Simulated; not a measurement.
# Sc2Cl6, PBE0: a self-consistent calculation at fixed positions

Program: an electronic-structure code (development build), plane waves with its own PAW datasets. The cell is strained, with displaced atoms. It was generated, and needn't be a real material. It carries a charge of +1 e.

## Input

Lengths are in Å, energies in eV and positions fractional. Keys for the starting density, mixing and convergence are left out.

```yaml
crystal:
  lattice:
    - [6.19863, -0.108304, -0.081867]
    - [-3.193109, 5.235896, 0.080272]
    - [-0.013593, -3.412257, 5.766939]
  atoms:
    - { symbol: Sc, position: [0.322103, 0.66139, 0.012465] }
    - { symbol: Sc, position: [0.657729, 0.357612, 0.021486] }
    - { symbol: Cl, position: [0.67661, 0.099935, 0.211563] }
    - { symbol: Cl, position: [0.090484, 0.819316, 0.254664] }
    - { symbol: Cl, position: [0.437326, 0.499444, 0.226526] }
    - { symbol: Cl, position: [0.29162, 0.875352, 0.789528] }
    - { symbol: Cl, position: [0.949154, 0.195302, 0.76524] }
    - { symbol: Cl, position: [0.570957, 0.470258, 0.75607] }
kpoints:
  mp_grid: { grid: [2, 3, 2], shift: [0, 0, 0] }
magnetization:
  spin_polarized: false
scf:
  occupations: { method: methfessel_paxton, width: 0.034 }
hamiltonian:
  pseudopotentials: { kind: paw }
  xc: pbe0
total_charge: 1
basis:
  ecutwfc: 420
```

## Result

The hybrid ran on the mesh above. Its free energy and density were then corrected to a 4×4×3 mesh, by adding the change that a PBE run showed between the two meshes.

- Free energy: -10772.3138 eV per cell, -1346.5392 eV per atom (its zero depends on the PAW datasets)
- Valence electrons: 63
- k-points at the start of the run: 8
- Spin: not polarised

Electrons near each atom are the smooth valence density's integral over a sphere (radii in Å: Sc 1.40, Cl 1.28). The spheres may overlap, only waves up to 11 Å⁻¹ are summed, and the values aren't ionic charges.

| Atom | Electrons |
|---|---|
| Sc 1 | 10.08 |
| Sc 2 | 9.96 |
| Cl 3 | 6.38 |
| Cl 4 | 6.24 |
| Cl 5 | 6.36 |
| Cl 6 | 6.26 |
| Cl 7 | 6.18 |
| Cl 8 | 6.17 |

Long-wave Fourier components of the smooth valence density, as the integral over the cell of the density times exp(-iG·r), in electrons:

| h k l | d, Å | Re | Im |
|---|---|---|---|
| 0 0 1 | 5.791 | 22.2 | -1.92 |
| 1 -1 0 | 5.202 | -7.95 | -2.23 |
| 1 0 0 | 4.992 | -12.4 | -1.91 |
| 0 1 -1 | 4.944 | -12.4 | 0.04 |
| 1 -1 1 | 4.526 | -8.97 | 0.96 |
| 1 0 -1 | 4.513 | -10.5 | -3.09 |
| 0 1 0 | 4.476 | -7.72 | 0.05 |
| 1 -1 -1 | 3.435 | -5.99 | -0.94 |
| 1 0 1 | 3.319 | -6.90 | 1.36 |
| 0 1 -2 | 3.305 | -5.88 | -1.74 |
| 2 -1 0 | 3.097 | 3.83 | 3.66 |
| 1 -2 1 | 3.062 | 2.36 | 2.30 |
| 1 1 -1 | 2.971 | 0.59 | 0.82 |
| 1 0 -2 | 2.915 | -6.63 | -2.86 |

This state isn't known to be the ground state.
